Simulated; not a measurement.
# Rb2Br6W, a composed functional: a self-consistent calculation at fixed positions

Program: an electronic-structure code (development build), plane waves with its own PAW datasets. The cell is a slab in vacuum. It was generated, and needn't be a real material.

## Input

Lengths are in Å, energies in eV and positions fractional. Keys for the starting density, mixing and convergence are left out.

```yaml
crystal:
  lattice:
    - [7.295916, 0.0, 0.0]
    - [3.652454, 6.333757, 0.0]
    - [0.0, 0.0, 21.50618544]
  atoms:
    - { symbol: Rb, position: [0.369172, 0.369065, 0.45528342] }
    - { symbol: Rb, position: [0.073187, 0.007715, 0.59682092] }
    - { symbol: Br, position: [0.363867, 0.854557, 0.45566616] }
    - { symbol: Br, position: [0.552816, 0.548413, 0.60107018] }
    - { symbol: Br, position: [0.073478, 0.51727, 0.60476487] }
    - { symbol: Br, position: [0.869446, 0.8924, 0.45065386] }
    - { symbol: Br, position: [0.871383, 0.353111, 0.4485333] }
    - { symbol: Br, position: [0.518115, 0.072179, 0.60103761] }
    - { symbol: W, position: [0.046079, 0.037014, 0.39523513] }
kpoints:
  mp_grid: { grid: [3, 3, 1], shift: [0.5, 0.5, 0.0] }
magnetization:
  spin_polarized: false
scf:
  occupations: { method: fermi_dirac }
  lower_state_search: "off"
hamiltonian:
  pseudopotentials: { kind: paw }
  xc: { exchange: pbe, correlation: vwn5 }
efield:
  axis: 3
  dipole_correction: true
  amplitude: 0.157
basis:
  ecutwfc: 420
```

## Result

- Free energy: -34035.0634 eV per cell, -3781.6737 eV per atom (its zero depends on the PAW datasets)
- Energy extrapolated to zero smearing: -34034.8070 eV per cell
- Valence electrons: 74
- k-points at the start of the run: 5
- Spin: not polarised

Electrons near each atom are the smooth valence density's integral over a sphere (radii in Å: Rb 1.40, Br 1.40, W 1.40). The spheres may overlap, only waves up to 11 Å⁻¹ are summed, and the values aren't ionic charges.

| Atom | Electrons |
|---|---|
| Rb 1 | 7.44 |
| Rb 2 | 7.44 |
| Br 3 | 6.16 |
| Br 4 | 5.93 |
| Br 5 | 5.91 |
| Br 6 | 6.19 |
| Br 7 | 6.22 |
| Br 8 | 5.92 |
| W 9 | 12.49 |

Long-wave Fourier components of the smooth valence density, as its integral over the cell times exp(-iG·r), in electrons:

| h k l | d, Å | Re | Im |
|---|---|---|---|
| 0 0 1 | 21.506 | -62.8 | 0.48 |
| 0 0 2 | 10.753 | 34.7 | 1.42 |
| 0 0 3 | 7.169 | -2.96 | -6.49 |
| 0 1 0 | 6.334 | 12.2 | -4.83 |
| 1 1 0 | 6.324 | 13.3 | -5.03 |
| 1 0 0 | 6.320 | 10.9 | -7.70 |
| 0 1 1 | 6.076 | -11.5 | -2.56 |
| 0 1 -1 | 6.076 | -7.78 | 10.7 |
| 1 1 1 | 6.067 | -13.9 | -2.66 |
| 1 1 -1 | 6.067 | -7.84 | 10.1 |
| 1 0 1 | 6.064 | -8.47 | -0.49 |
| 1 0 -1 | 6.064 | -8.10 | 13.3 |
| 0 1 2 | 5.457 | 6.33 | 7.50 |
| 0 1 -2 | 5.457 | 0.37 | -11.7 |

This state isn't known to be the ground state.
